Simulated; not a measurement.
# SbTe3Al2K2, r2SCAN: a self-consistent calculation at fixed positions

Program: an electronic-structure code (development build), plane waves with its own PAW datasets. The cell is a crystal's, with a point defect. It was generated, and needn't be a real material.

## Input

Lengths are in Å, energies in eV and positions fractional. Keys for the starting density, mixing and convergence are left out.

```yaml
crystal:
  lattice:
    - [-0.308022, 6.905511, 0.00094]
    - [6.752085, -0.308022, -0.100661]
    - [3.314666, 3.29788, -6.425135]
  atoms:
    - { symbol: Sb, position: [0.381167, 0.349305, 0.755277] }
    - { symbol: Te, position: [0.633861, 0.123891, 0.263809] }
    - { symbol: Te, position: [0.868485, 0.892948, 0.760703] }
    - { symbol: Te, position: [0.107875, 0.625159, 0.248881] }
    - { symbol: Al, position: [0.988761, 0.988665, 0.012745] }
    - { symbol: Al, position: [0.758042, 0.25292, 0.488456] }
    - { symbol: K, position: [0.507378, 0.491161, 0.01638] }
    - { symbol: K, position: [0.247337, 0.740817, 0.516154] }
kpoints:
  mp_grid: { grid: [3, 3, 3], shift: [0.5, 0.5, 0.0] }
magnetization:
  spin_polarized: false
scf:
  occupations: { method: fermi_dirac, width: 0.1363 }
  lower_state_search: "off"
hamiltonian:
  pseudopotentials: { kind: paw }
  xc: r2scan
basis:
  ecutwfc: 500
```

## Result

- Free energy: -31651.3276 eV per cell, -3956.4159 eV per atom (its zero depends on the PAW datasets)
- Energy extrapolated to zero smearing: -31651.2029 eV per cell
- Valence electrons: 87
- k-points at the start of the run: 14
- Spin: not polarised

Electrons near each atom are the smooth valence density's integral over a sphere (radii in Å: Sb 1.40, Te 1.40, Al 1.40, K 1.40). The spheres may overlap, only waves up to 11 Å⁻¹ are summed, and the values aren't ionic charges.

| Atom | Electrons |
|---|---|
| Sb 1 | 13.09 |
| Te 2 | 14.23 |
| Te 3 | 14.20 |
| Te 4 | 14.20 |
| Al 5 | 1.72 |
| Al 6 | 1.78 |
| K 7 | 8.01 |
| K 8 | 7.99 |

Long-wave Fourier components of the smooth valence density, as its integral over the cell times exp(-iG·r), in electrons:

| h k l | d, Å | Re | Im |
|---|---|---|---|
| 0 0 1 | 6.373 | 0.26 | -1.15 |
| 1 0 1 | 6.062 | -3.36 | 4.32 |
| 1 0 0 | 6.053 | -3.94 | -2.09 |
| 0 1 1 | 6.025 | -4.48 | -0.90 |
| 0 1 0 | 5.880 | -2.70 | 3.50 |
| 1 -1 0 | 5.045 | -1.24 | -1.42 |
| 1 1 1 | 4.609 | 0.78 | 0.04 |
| 1 -1 -1 | 3.996 | 16.7 | -44.9 |
| 1 -1 1 | 3.916 | 15.9 | 42.7 |
| 1 1 2 | 3.773 | 10.7 | -45.6 |
| 1 1 0 | 3.698 | 12.4 | 43.9 |
| 0 1 2 | 3.641 | -5.56 | 9.56 |
| 1 0 2 | 3.618 | -9.33 | -6.64 |
| 1 0 -1 | 3.613 | -5.14 | 5.76 |

This state isn't known to be the ground state.
